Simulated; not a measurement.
# Ca3Al7Pt2, a composed functional: a self-consistent calculation at fixed positions

Program: an electronic-structure code (development build), plane waves with its own PAW datasets. The cell is a known structure type with other elements put in, then strained and with its atoms displaced. It was generated, and needn't be a real material.

## Input

Lengths are in Å, energies in eV and positions fractional. Keys for the starting density, mixing and convergence are left out.

```yaml
crystal:
  lattice:
    - [2.765611, 4.765479, -0.002623]
    - [-2.79587, 4.782949, 0.039272]
    - [-0.05655, -3.149154, 8.75531]
  atoms:
    - { symbol: Ca, position: [0.14786, 0.08283, 0.409255] }
    - { symbol: Ca, position: [0.870568, 0.874225, 0.582805] }
    - { symbol: Al, position: [0.583178, 0.596697, 0.25337] }
    - { symbol: Al, position: [0.089992, 0.583854, 0.231289] }
    - { symbol: Al, position: [0.590175, 0.107228, 0.251036] }
    - { symbol: Al, position: [0.916496, 0.460455, 0.743731] }
    - { symbol: Al, position: [0.451441, 0.432625, 0.77381] }
    - { symbol: Al, position: [0.427119, 0.901001, 0.755439] }
    - { symbol: Al, position: [0.491837, 0.509828, 0.490055] }
    - { symbol: Ca, position: [0.976434, 0.00932, 0.999692] }
    - { symbol: Pt, position: [0.359082, 0.325756, 0.030037] }
    - { symbol: Pt, position: [0.674395, 0.674407, 0.98948] }
kpoints:
  mp_grid: { grid: [4, 4, 2], shift: [0.5, 0.0, 0.5] }
magnetization:
  spin_polarized: false
scf:
  occupations: { method: cold, width: 0.0861 }
  lower_state_search: "off"
hamiltonian:
  pseudopotentials: { kind: paw }
  xc: { exchange: r2scan, correlation: pbesol }
basis:
  ecutwfc: 500
```

## Result

- Free energy: -34378.6202 eV per cell, -2864.8850 eV per atom (its zero depends on the PAW datasets)
- Energy extrapolated to zero smearing: -34378.6195 eV per cell
- Valence electrons: 87
- k-points at the start of the run: 16
- Spin: not polarised

Electrons near each atom are the smooth valence density's integral over a sphere (radii in Å: Ca 1.40, Al 1.40, Pt 1.40). The spheres may overlap, only waves up to 11 Å⁻¹ are summed, and the values aren't ionic charges.

| Atom | Electrons |
|---|---|
| Ca 1 | 8.57 |
| Ca 2 | 8.53 |
| Al 3 | 2.23 |
| Al 4 | 2.37 |
| Al 5 | 2.37 |
| Al 6 | 2.14 |
| Al 7 | 2.23 |
| Al 8 | 2.24 |
| Al 9 | 2.18 |
| Ca 10 | 8.42 |
| Pt 11 | 17.16 |
| Pt 12 | 17.14 |

Long-wave Fourier components of the smooth valence density, as its integral over the cell times exp(-iG·r), in electrons:

| h k l | d, Å | Re | Im |
|---|---|---|---|
| 0 0 1 | 8.767 | 25.1 | -2.61 |
| 0 1 0 | 4.754 | 1.24 | 1.95 |
| 1 0 0 | 4.707 | -3.34 | 2.58 |
| 1 1 -1 | 4.691 | -7.22 | 2.46 |
| 1 0 -1 | 4.516 | -7.22 | 1.69 |
| 0 1 -1 | 4.500 | -7.21 | -1.58 |
| 1 1 0 | 4.498 | -5.72 | 2.22 |
| 0 0 2 | 4.383 | 34.1 | -2.65 |
| 0 1 1 | 3.918 | -20.1 | -1.82 |
| 1 0 1 | 3.856 | -21.2 | 4.16 |
| 1 1 -2 | 3.849 | -21.4 | -0.67 |
| 1 0 -2 | 3.559 | -5.71 | 1.77 |
| 1 1 1 | 3.549 | -9.14 | 1.49 |
| 0 1 -2 | 3.523 | -0.54 | -1.51 |

This state isn't known to be the ground state.
